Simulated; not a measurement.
# Mn2Au2P2Se5, r2SCAN: a self-consistent calculation at fixed positions

Program: an electronic-structure code (development build), plane waves with its own PAW datasets. The cell is a crystal's, with a point defect. It was generated, and needn't be a real material.

## Input

Lengths are in Å, energies in eV and positions fractional. Keys for the starting density, mixing and convergence are left out.

```yaml
crystal:
  lattice:
    - [5.848246, 3.485109, -0.051232]
    - [5.793841, -3.392202, -0.008199]
    - [-1.834313, -3.410163, -6.84058]
  atoms:
    - { symbol: Mn, position: [0.062416, 0.281377, 0.771862] }
    - { symbol: Mn, position: [0.949942, 0.718415, 0.238461] }
    - { symbol: Au, position: [0.242378, 0.756381, 0.001085] }
    - { symbol: Au, position: [0.760348, 0.242986, 0.994528] }
    - { symbol: P, position: [0.385026, 0.021974, 0.351094] }
    - { symbol: P, position: [0.61865, 0.974325, 0.651902] }
    - { symbol: Se, position: [0.41665, 0.244916, 0.182542] }
    - { symbol: Se, position: [0.574785, 0.764963, 0.809128] }
    - { symbol: Se, position: [0.982304, 0.815508, 0.66501] }
    - { symbol: Se, position: [0.522553, 0.674806, 0.328377] }
    - { symbol: Se, position: [0.47985, 0.318075, 0.673064] }
kpoints:
  mp_grid: { grid: [4, 3, 3], shift: [0.0, 0.0, 0.0] }
magnetization:
  spin_polarized: false
scf:
  occupations: { method: fermi_dirac }
  lower_state_search: "off"
hamiltonian:
  pseudopotentials: { kind: paw }
  xc: r2scan
total_charge: 1
basis:
  ecutwfc: 500
```

## Result

- Free energy: -63040.1552 eV per cell, -5730.9232 eV per atom (its zero depends on the PAW datasets)
- Energy extrapolated to zero smearing: -63040.0135 eV per cell
- Valence electrons: 157
- k-points at the start of the run: 19
- Spin: not polarised

Electrons near each atom are the smooth valence density's integral over a sphere (radii in Å: Mn 1.40, Au 1.40, P 1.39, Se 1.40). The spheres may overlap, only waves up to 11 Å⁻¹ are summed, and the values aren't ionic charges.

| Atom | Electrons |
|---|---|
| Mn 1 | 13.53 |
| Mn 2 | 13.54 |
| Au 3 | 17.94 |
| Au 4 | 17.75 |
| P 5 | 5.15 |
| P 6 | 5.67 |
| Se 7 | 15.05 |
| Se 8 | 15.14 |
| Se 9 | 15.25 |
| Se 10 | 15.31 |
| Se 11 | 15.35 |

Long-wave Fourier components of the smooth valence density, as its integral over the cell times exp(-iG·r), in electrons:

| h k l | d, Å | Re | Im |
|---|---|---|---|
| 0 0 1 | 6.871 | 22.7 | 13.4 |
| 1 0 -1 | 5.691 | 10.1 | -13.0 |
| 0 1 0 | 5.652 | -1.33 | 12.6 |
| 1 1 0 | 5.636 | 10.8 | 13.9 |
| 1 0 0 | 5.213 | -17.1 | 0.14 |
| 0 1 1 | 5.111 | 10.8 | -1.86 |
| 1 1 -1 | 5.015 | 15.8 | -9.33 |
| 1 1 1 | 3.905 | 24.3 | -3.84 |
| 0 1 -1 | 3.872 | -8.89 | -12.6 |
| 1 0 -2 | 3.854 | 10.8 | 8.84 |
| 1 -1 -1 | 3.438 | -11.2 | 1.96 |
| 0 0 2 | 3.435 | -32.0 | -8.69 |
| 1 0 1 | 3.428 | -1.42 | 7.56 |
| 2 1 -1 | 3.401 | -7.81 | -7.49 |

This state isn't known to be the ground state.
